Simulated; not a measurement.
# Cs4Si2As4Ge, r2SCAN: a self-consistent calculation at fixed positions

Program: an electronic-structure code (development build), plane waves with its own PAW datasets. The cell is a crystal's, with a point defect. It was generated, and needn't be a real material.

## Input

Lengths are in Å, energies in eV and positions fractional. Keys for the starting density, mixing and convergence are left out.

```yaml
crystal:
  lattice:
    - [-0.02404, -0.019515, 6.423301]
    - [7.136293, -3.624385, 3.196149]
    - [7.401018, 4.082961, -3.250165]
  atoms:
    - { symbol: Cs, position: [0.33671, 0.029982, 0.679548] }
    - { symbol: Cs, position: [0.676036, 0.974191, 0.315145] }
    - { symbol: Cs, position: [0.171702, 0.68151, 0.013156] }
    - { symbol: Cs, position: [0.825968, 0.32029, 0.981748] }
    - { symbol: Si, position: [0.245451, 0.502125, 0.499759] }
    - { symbol: Si, position: [0.748249, 0.496788, 0.492126] }
    - { symbol: As, position: [0.34158, 0.744122, 0.429874] }
    - { symbol: As, position: [0.663463, 0.246986, 0.566085] }
    - { symbol: As, position: [0.123661, 0.442473, 0.73118] }
    - { symbol: As, position: [0.852143, 0.564621, 0.251008] }
    - { symbol: Ge, position: [0.748777, 0.310367, 0.325317] }
kpoints:
  mp_grid: { grid: [4, 3, 3], shift: [0.5, 0.0, 0.5] }
magnetization:
  spin_polarized: false
scf:
  occupations: { method: fermi_dirac }
  lower_state_search: "off"
hamiltonian:
  pseudopotentials: { kind: paw }
  xc: r2scan
basis:
  ecutwfc: 500
```

## Result

- Free energy: -47786.1559 eV per cell, -4344.1960 eV per atom (its zero depends on the PAW datasets)
- Energy extrapolated to zero smearing: -47786.1475 eV per cell
- Valence electrons: 118
- k-points at the start of the run: 18
- Spin: not polarised

Electrons near each atom are the smooth valence density's integral over a sphere (radii in Å: Cs 1.40, Si 1.40, As 1.40, Ge 1.40). The spheres may overlap, only waves up to 11 Å⁻¹ are summed, and the values aren't ionic charges.

| Atom | Electrons |
|---|---|
| Cs 1 | 6.74 |
| Cs 2 | 6.73 |
| Cs 3 | 6.73 |
| Cs 4 | 6.69 |
| Si 5 | 3.49 |
| Si 6 | 3.63 |
| As 7 | 14.21 |
| As 8 | 14.32 |
| As 9 | 14.20 |
| As 10 | 14.25 |
| Ge 11 | 13.25 |

Long-wave Fourier components of the smooth valence density, as its integral over the cell times exp(-iG·r), in electrons:

| h k l | d, Å | Re | Im |
|---|---|---|---|
| 0 1 1 | 7.258 | 13.3 | 10.8 |
| 0 0 1 | 6.969 | -30.9 | -12.0 |
| 0 1 0 | 6.616 | -28.7 | -11.5 |
| 1 0 -1 | 5.889 | -10.9 | -6.51 |
| 1 1 0 | 5.858 | 10.5 | -5.10 |
| 1 1 -1 | 4.940 | -1.59 | 12.5 |
| 1 0 0 | 4.912 | 2.97 | 13.7 |
| 0 1 2 | 4.214 | -0.21 | 3.48 |
| 1 0 -2 | 4.174 | -12.2 | -6.17 |
| 1 1 1 | 4.135 | -26.1 | -9.54 |
| 1 -1 -1 | 4.004 | 28.4 | -6.88 |
| 1 2 0 | 3.999 | 12.1 | -6.63 |
| 0 2 1 | 3.982 | 3.42 | 5.06 |
| 1 -1 -2 | 3.878 | 3.56 | 10.6 |

This state isn't known to be the ground state.
